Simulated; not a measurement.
# Fe4Sb4Tm4, PBE: a self-consistent calculation at fixed positions

Program: an electronic-structure code (development build), plane waves with its own PAW datasets. The cell is a known structure type with other elements put in, then strained and with its atoms displaced. It was generated, and needn't be a real material.

## Input

Lengths are in Å, energies in eV and positions fractional. Keys for the starting density, mixing and convergence are left out.

```yaml
crystal:
  lattice:
    - [7.13083, -0.094561, 0.02417]
    - [-0.055198, 4.171431, -0.018717]
    - [0.028055, -0.03722, 8.33878]
  atoms:
    - { symbol: Fe, position: [0.157364, 0.251678, 0.055697] }
    - { symbol: Fe, position: [0.347258, 0.751581, 0.561356] }
    - { symbol: Fe, position: [0.661945, 0.253608, 0.440949] }
    - { symbol: Fe, position: [0.83839, 0.749983, 0.932105] }
    - { symbol: Sb, position: [0.274925, 0.245905, 0.366744] }
    - { symbol: Sb, position: [0.233288, 0.748576, 0.865376] }
    - { symbol: Sb, position: [0.763227, 0.238506, 0.136872] }
    - { symbol: Sb, position: [0.723931, 0.758116, 0.646262] }
    - { symbol: Tm, position: [0.026668, 0.243202, 0.673113] }
    - { symbol: Tm, position: [0.485782, 0.737658, 0.177966] }
    - { symbol: Tm, position: [0.518113, 0.254148, 0.821035] }
    - { symbol: Tm, position: [0.988087, 0.77133, 0.327747] }
kpoints:
  mp_grid: { grid: [3, 4, 2], shift: [0.5, 0.5, 0.5] }
magnetization:
  spin_polarized: false
scf:
  occupations: { method: fermi_dirac }
  lower_state_search: "off"
hamiltonian:
  pseudopotentials: { kind: paw }
  xc: pbe
basis:
  ecutwfc: 420
```

## Result

- Free energy: -95507.7464 eV per cell, -7958.9789 eV per atom (its zero depends on the PAW datasets)
- Energy extrapolated to zero smearing: -95506.7809 eV per cell
- Valence electrons: 216
- k-points at the start of the run: 12
- Spin: not polarised

Electrons near each atom are the smooth valence density's integral over a sphere (radii in Å: Fe 1.40, Sb 1.40, Tm 1.40). The spheres may overlap, only waves up to 11 Å⁻¹ are summed, and the values aren't ionic charges.

| Atom | Electrons |
|---|---|
| Fe 1 | 15.46 |
| Fe 2 | 15.53 |
| Fe 3 | 15.48 |
| Fe 4 | 15.51 |
| Sb 5 | 13.36 |
| Sb 6 | 13.36 |
| Sb 7 | 13.34 |
| Sb 8 | 13.37 |
| Tm 9 | 20.96 |
| Tm 10 | 20.98 |
| Tm 11 | 21.00 |
| Tm 12 | 20.96 |

Long-wave Fourier components of the smooth valence density, as its integral over the cell times exp(-iG·r), in electrons:

| h k l | d, Å | Re | Im |
|---|---|---|---|
| 0 0 1 | 8.338 | -0.99 | 2.00 |
| 1 0 0 | 7.129 | -2.25 | -0.72 |
| 1 0 1 | 5.436 | -2.80 | 1.01 |
| 1 0 -1 | 5.401 | -2.96 | 1.15 |
| 0 1 0 | 4.170 | 2.60 | -0.20 |
| 0 0 2 | 4.169 | -12.5 | 1.54 |
| 0 1 -1 | 3.743 | -14.1 | 1.37 |
| 0 1 1 | 3.717 | 9.51 | -0.28 |
| 1 -1 0 | 3.642 | 5.50 | 1.67 |
| 1 0 2 | 3.609 | 6.41 | 0.01 |
| 1 0 -2 | 3.589 | -2.27 | -3.59 |
| 2 0 0 | 3.564 | 7.49 | -4.23 |
| 1 1 0 | 3.559 | 4.06 | 0.27 |
| 1 -1 1 | 3.351 | 9.04 | 0.93 |

This state isn't known to be the ground state.
